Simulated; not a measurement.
# Pt2Zn2, PBE: a self-consistent calculation at fixed positions

Program: an electronic-structure code (development build), plane waves with its own PAW datasets. The cell is a slab in vacuum. It was generated, and needn't be a real material.

## Input

Lengths are in Å, energies in eV and positions fractional. Keys for the starting density, mixing and convergence are left out.

```yaml
crystal:
  lattice:
    - [3.452213, 0.0, 0.0]
    - [-0.003643, -3.797149, 0.0]
    - [0.0, 0.0, 16.474871]
  atoms:
    - { symbol: Pt, position: [0.023382, 0.20028, 0.07265] }
    - { symbol: Pt, position: [0.908446, 0.842405, 0.18891] }
    - { symbol: Zn, position: [0.384029, 0.790297, 0.051518] }
    - { symbol: Zn, position: [0.444782, 0.292701, 0.199554] }
kpoints:
  mp_grid: { grid: [5, 5, 1], shift: [0.5, 0.0, 0.0] }
magnetization:
  spin_polarized: false
scf:
  occupations: { method: fermi_dirac }
  lower_state_search: "off"
hamiltonian:
  pseudopotentials: { kind: paw }
  xc: pbe
basis:
  ecutwfc: 420
```

## Result

- Free energy: -31681.3453 eV per cell, -7920.3363 eV per atom (its zero depends on the PAW datasets)
- Energy extrapolated to zero smearing: -31681.3156 eV per cell
- Valence electrons: 60
- k-points at the start of the run: 13
- Spin: not polarised

Electrons near each atom are the smooth valence density's integral over a sphere (radii in Å: Pt 1.40, Zn 1.40). The spheres may overlap, only waves up to 11 Å⁻¹ are summed, and the values aren't ionic charges.

| Atom | Electrons |
|---|---|
| Pt 1 | 17.43 |
| Pt 2 | 17.14 |
| Zn 3 | 11.99 |
| Zn 4 | 11.49 |

Long-wave Fourier components of the smooth valence density, as its integral over the cell times exp(-iG·r), in electrons:

| h k l | d, Å | Re | Im |
|---|---|---|---|
| 0 0 1 | 16.475 | 37.4 | -39.2 |
| 0 0 2 | 8.237 | -1.90 | -38.4 |
| 0 0 3 | 5.492 | -13.6 | -11.4 |
| 0 0 4 | 4.119 | 2.52 | 0.36 |
| 0 1 0 | 3.797 | 11.1 | -1.50 |
| 0 1 1 | 3.700 | 6.56 | -7.93 |
| 0 1 -1 | 3.700 | 8.76 | 5.50 |
| 1 0 0 | 3.452 | 7.11 | -4.27 |
| 0 1 2 | 3.448 | -0.78 | -8.09 |
| 0 1 -2 | 3.448 | 3.20 | 7.13 |
| 1 0 1 | 3.379 | 6.01 | -10.2 |
| 1 0 -1 | 3.379 | 5.02 | -1.31 |
| 0 0 5 | 3.295 | 11.8 | -13.6 |
| 1 0 2 | 3.184 | -0.84 | -14.7 |

This state isn't known to be the ground state.
